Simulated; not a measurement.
# BaSiAg2S4, PBE: a self-consistent calculation at fixed positions

Program: an electronic-structure code (development build), plane waves with its own PAW datasets. The cell is a known structure type with other elements put in, then strained and with its atoms displaced. It was generated, and needn't be a real material.

## Input

Lengths are in Å, energies in eV and positions fractional. Keys for the starting density, mixing and convergence are left out.

```yaml
crystal:
  lattice:
    - [-3.532161, 4.023595, 3.395809]
    - [3.53341, -4.026323, 3.400339]
    - [3.531202, 4.02548, -3.39904]
  atoms:
    - { symbol: Ba, position: [0.01093, 0.000855, 0.995386] }
    - { symbol: Si, position: [0.50519, 0.005223, 0.507627] }
    - { symbol: Ag, position: [0.199495, 0.492057, 0.696108] }
    - { symbol: Ag, position: [0.798142, 0.502866, 0.291958] }
    - { symbol: S, position: [0.537341, 0.384499, 0.531561] }
    - { symbol: S, position: [0.865627, 0.006605, 0.471282] }
    - { symbol: S, position: [0.457703, 0.988332, 0.862826] }
    - { symbol: S, position: [0.129202, 0.611597, 0.134118] }
kpoints:
  mp_grid: { grid: [4, 4, 4], shift: [0.0, 0.0, 0.0] }
magnetization:
  spin_polarized: false
scf:
  occupations: { method: fermi_dirac }
  lower_state_search: "off"
hamiltonian:
  pseudopotentials: { kind: paw }
  xc: pbe
basis:
  ecutwfc: 420
```

## Result

- Free energy: -25381.0930 eV per cell, -3172.6366 eV per atom (its zero depends on the PAW datasets)
- Energy extrapolated to zero smearing: -25381.0911 eV per cell
- Valence electrons: 76
- k-points at the start of the run: 36
- Spin: not polarised

Electrons near each atom are the smooth valence density's integral over a sphere (radii in Å: Ba 1.40, Si 1.40, Ag 1.40, S 1.32). The spheres may overlap, only waves up to 11 Å⁻¹ are summed, and the values aren't ionic charges.

| Atom | Electrons |
|---|---|
| Ba 1 | 7.34 |
| Si 2 | 3.24 |
| Ag 3 | 18.05 |
| Ag 4 | 18.02 |
| S 5 | 5.34 |
| S 6 | 5.33 |
| S 7 | 5.31 |
| S 8 | 5.31 |

Long-wave Fourier components of the smooth valence density, as its integral over the cell times exp(-iG·r), in electrons:

| h k l | d, Å | Re | Im |
|---|---|---|---|
| 1 -1 0 | 5.310 | -8.42 | -0.94 |
| 0 0 1 | 5.309 | -8.60 | 0.08 |
| 0 1 -1 | 5.195 | 9.74 | 0.33 |
| 1 0 0 | 5.191 | 11.4 | -0.34 |
| 0 1 0 | 4.899 | -21.4 | -0.56 |
| 1 0 -1 | 4.897 | -21.9 | 0.12 |
| 1 -1 1 | 4.024 | -25.5 | -1.01 |
| 1 -1 -1 | 3.532 | 23.7 | -1.66 |
| 1 1 -1 | 3.398 | 22.6 | -1.18 |
| 1 -2 1 | 3.111 | 25.8 | -8.03 |
| 0 1 -2 | 3.110 | 26.0 | -10.2 |
| 2 -1 0 | 3.109 | 25.5 | 8.30 |
| 1 0 1 | 3.108 | 25.5 | -8.15 |
| 1 -2 0 | 2.922 | 9.73 | 5.31 |

This state isn't known to be the ground state.
